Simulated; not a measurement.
# CoO3Ca2, PBE: a self-consistent calculation at fixed positions

Program: an electronic-structure code (development build), plane waves with its own PAW datasets. The cell is disordered. It was generated, and needn't be a real material.

## Input

Lengths are in Å, energies in eV and positions fractional. Keys for the starting density, mixing and convergence are left out.

```yaml
crystal:
  lattice:
    - [5.548598, 0.011271, -0.027369]
    - [-0.302232, 4.669439, 0.947096]
    - [-0.834428, -0.795112, 4.597826]
  atoms:
    - { symbol: Co, position: [0.860942, 0.10393, 0.83048] }
    - { symbol: O, position: [0.860407, 0.391352, 0.221291] }
    - { symbol: O, position: [0.899435, 0.954478, 0.326361] }
    - { symbol: Ca, position: [0.475198, 0.72805, 0.534745] }
    - { symbol: Ca, position: [0.375655, 0.257931, 0.050181] }
    - { symbol: O, position: [0.421011, 0.217574, 0.571591] }
kpoints:
  mp_grid: { grid: [4, 4, 4], shift: [0.5, 0.0, 0.0] }
magnetization:
  spin_polarized: false
scf:
  occupations: { method: fermi_dirac }
  lower_state_search: "off"
hamiltonian:
  pseudopotentials: { kind: paw }
  xc: pbe
basis:
  ecutwfc: 420
```

## Result

- Free energy: -10457.1033 eV per cell, -1742.8505 eV per atom (its zero depends on the PAW datasets)
- Energy extrapolated to zero smearing: -10456.9414 eV per cell
- Valence electrons: 55
- k-points at the start of the run: 32
- Spin: not polarised

Electrons near each atom are the smooth valence density's integral over a sphere (radii in Å: Co 1.39, O 0.95, Ca 1.40). The spheres may overlap, only waves up to 11 Å⁻¹ are summed, and the values aren't ionic charges.

| Atom | Electrons |
|---|---|
| Co 1 | 15.91 |
| O 2 | 5.28 |
| O 3 | 5.28 |
| Ca 4 | 8.39 |
| Ca 5 | 8.45 |
| O 6 | 5.56 |

Long-wave Fourier components of the smooth valence density, as its integral over the cell times exp(-iG·r), in electrons:

| h k l | d, Å | Re | Im |
|---|---|---|---|
| 1 0 0 | 5.448 | -0.45 | 9.89 |
| 0 1 0 | 4.763 | 12.5 | -16.5 |
| 0 0 1 | 4.660 | 0.41 | 4.52 |
| 1 0 -1 | 3.904 | 12.2 | 4.35 |
| 1 -1 0 | 3.690 | 6.65 | 11.4 |
| 1 1 0 | 3.490 | 10.1 | 4.49 |
| 0 1 1 | 3.380 | 6.15 | -3.25 |
| 0 1 -1 | 3.284 | -2.20 | -21.4 |
| 1 0 1 | 3.264 | 5.60 | 2.54 |
| 1 -1 -1 | 3.119 | 11.7 | -0.35 |
| 1 1 -1 | 2.928 | 4.81 | -3.62 |
| 2 0 0 | 2.724 | 5.74 | 29.6 |
| 1 -1 1 | 2.710 | -10.1 | 0.58 |
| 1 1 1 | 2.676 | -0.33 | 12.7 |

This state isn't known to be the ground state.
